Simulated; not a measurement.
# CeNi, PBE +U with spin-orbit coupling: a self-consistent calculation at fixed positions

Program: an electronic-structure code (development build), plane waves with its own PAW datasets. The cell is a known structure type with other elements put in, at an estimated volume. It was generated, and needn't be a real material.

## Input

Lengths are in Å, energies in eV and positions fractional. Keys for the starting density, mixing and convergence are left out.

```yaml
crystal:
  lattice:
    - [0.0, 2.804801, 2.804801]
    - [2.804801, 0.0, 2.804801]
    - [2.804801, 2.804801, 0.0]
  atoms:
    - { symbol: Ce, position: [0.0, 0.0, 0.0], spin: 1, spin_axis: [0.70711, 0.70711, 0.0] }
    - { symbol: Ni, position: [0.5, 0.5, 0.5], spin: -2, spin_axis: [0.70711, 0.70711, 0.0] }
kpoints:
  mp_grid: { grid: [6, 6, 6], shift: [0.0, 0.0, 0.0] }
magnetization:
  noncollinear: true
  spin_orbit: true
scf:
  occupations: { method: fermi_dirac, width: 0.013 }
hamiltonian:
  pseudopotentials: { kind: paw_fr }
  xc: pbe
  hubbard:
    projectors: all-electron-ortho-atomic
    sites:
      - { species: Ce, l: f, u_eff: 5.0 }
      - { species: Ni, l: d, u_eff: 2.38 }
basis:
  ecutwfc: 420
```

## Result

- Free energy: -12419.9263 eV per cell, -6209.9631 eV per atom (its zero depends on the PAW datasets)
- Energy extrapolated to zero smearing: -12419.9258 eV per cell
- Valence electrons: 30
- k-points at the start of the run: 46
- Spin: spinor wavefunctions
- Total spin moment of the cell: about (0.3, 0.3, 0.0) μB

Electrons near each atom are the smooth valence density's integral over a sphere (radii in Å: Ce 1.40, Ni 1.38). The spheres may overlap, only waves up to 11 Å⁻¹ are summed, and the values aren't ionic charges. The spin moments are the program's own, under a smooth weight round each atom that overlaps its neighbours', so an atom can show some of a neighbour's spin and they needn't add up to the total.

| Atom | Electrons | Spin moment (x, y, z), μB |
|---|---|---|
| Ce 1 | 9.43 | 0.23, 0.23, 0.00 |
| Ni 2 | 17.69 | 0.00, 0.00, 0.00 |

Eigenvalues of the Hubbard occupation matrices (spin and orbital together):

- Ce 1 4f: 0.00 0.00 0.01 0.01 0.01 0.01 0.01 0.01 0.01 0.01 0.01 0.01 0.01 0.99
- Ni 2 3d: 0.88 0.88 0.88 0.88 0.88 0.89 0.92 0.93 0.93 0.93

Long-wave Fourier components of the smooth valence density, as its integral over the cell times exp(-iG·r), in electrons:

| h k l | d, Å | Re | Im |
|---|---|---|---|
| 0 0 1 | 3.239 | -9.01 | 0.00 |
| 0 1 0 | 3.239 | -9.01 | 0.00 |
| 1 0 0 | 3.239 | -9.01 | 0.00 |
| 1 1 1 | 3.239 | -9.01 | 0.00 |
| 0 1 1 | 2.805 | 17.3 | 0.00 |
| 1 0 1 | 2.805 | 17.3 | 0.00 |
| 1 1 0 | 2.805 | 17.3 | 0.00 |
| 0 1 -1 | 1.983 | 11.9 | 0.00 |
| 1 0 -1 | 1.983 | 11.9 | 0.00 |
| 1 1 2 | 1.983 | 11.9 | 0.00 |
| 1 2 1 | 1.983 | 11.9 | 0.00 |
| 1 -1 0 | 1.983 | 11.9 | 0.00 |
| 2 1 1 | 1.983 | 11.9 | 0.00 |
| 0 1 2 | 1.691 | -8.48 | 0.00 |

This state isn't known to be the ground state. An open f shell has many self-consistent states, and a run often ends in a higher one.
